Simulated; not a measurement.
# AgLu, r2SCAN with spin-orbit coupling: a self-consistent calculation at fixed positions

Program: an electronic-structure code (development build), plane waves with its own PAW datasets. The cell is a known structure type with other elements put in, at an estimated volume. It was generated, and needn't be a real material.

## Input

Lengths are in Å, energies in eV and positions fractional. Keys for the starting density, mixing and convergence are left out.

```yaml
crystal:
  lattice:
    - [3.497103, 0.0, 0.0]
    - [0.0, 3.497103, 0.0]
    - [0.0, 0.0, 3.497103]
  atoms:
    - { symbol: Ag, position: [0.0, 0.0, 0.0] }
    - { symbol: Lu, position: [0.5, 0.5, 0.5] }
kpoints:
  mp_grid: { grid: [5, 5, 5], shift: [0.5, 0.5, 0.5] }
magnetization:
  noncollinear: true
  spin_orbit: true
scf:
  occupations: { method: fermi_dirac, width: 0.0205 }
hamiltonian:
  pseudopotentials: { kind: paw_fr }
  xc: r2scan
basis:
  ecutwfc: 500
```

## Result

- Free energy: -22315.6675 eV per cell, -11157.8338 eV per atom (its zero depends on the PAW datasets)
- Energy extrapolated to zero smearing: -22315.6655 eV per cell
- Valence electrons: 44
- k-points at the start of the run: 10
- Spin: spinor wavefunctions, with every site's spin moment under 0.01 μB

Electrons near each atom are the smooth valence density's integral over a sphere (radii in Å: Ag 1.40, Lu 1.40). The spheres may overlap, only waves up to 11 Å⁻¹ are summed, and the values aren't ionic charges.

| Atom | Electrons |
|---|---|
| Ag 1 | 18.21 |
| Lu 2 | 22.84 |

Long-wave Fourier components of the smooth valence density, as its integral over the cell times exp(-iG·r), in electrons:

| h k l | d, Å | Re | Im |
|---|---|---|---|
| 0 0 1 | 3.497 | -4.61 | 0.00 |
| 0 1 0 | 3.497 | -4.61 | 0.00 |
| 1 0 0 | 3.497 | -4.61 | 0.00 |
| 0 1 1 | 2.473 | 25.8 | 0.00 |
| 0 1 -1 | 2.473 | 25.8 | 0.00 |
| 1 0 1 | 2.473 | 25.8 | 0.00 |
| 1 0 -1 | 2.473 | 25.8 | 0.00 |
| 1 1 0 | 2.473 | 25.8 | 0.00 |
| 1 -1 0 | 2.473 | 25.8 | 0.00 |
| 1 1 1 | 2.019 | -4.40 | 0.00 |
| 1 1 -1 | 2.019 | -4.40 | 0.00 |
| 1 -1 1 | 2.019 | -4.40 | 0.00 |
| 1 -1 -1 | 2.019 | -4.40 | 0.00 |
| 0 0 2 | 1.749 | 17.5 | 0.00 |

This state isn't known to be the ground state.
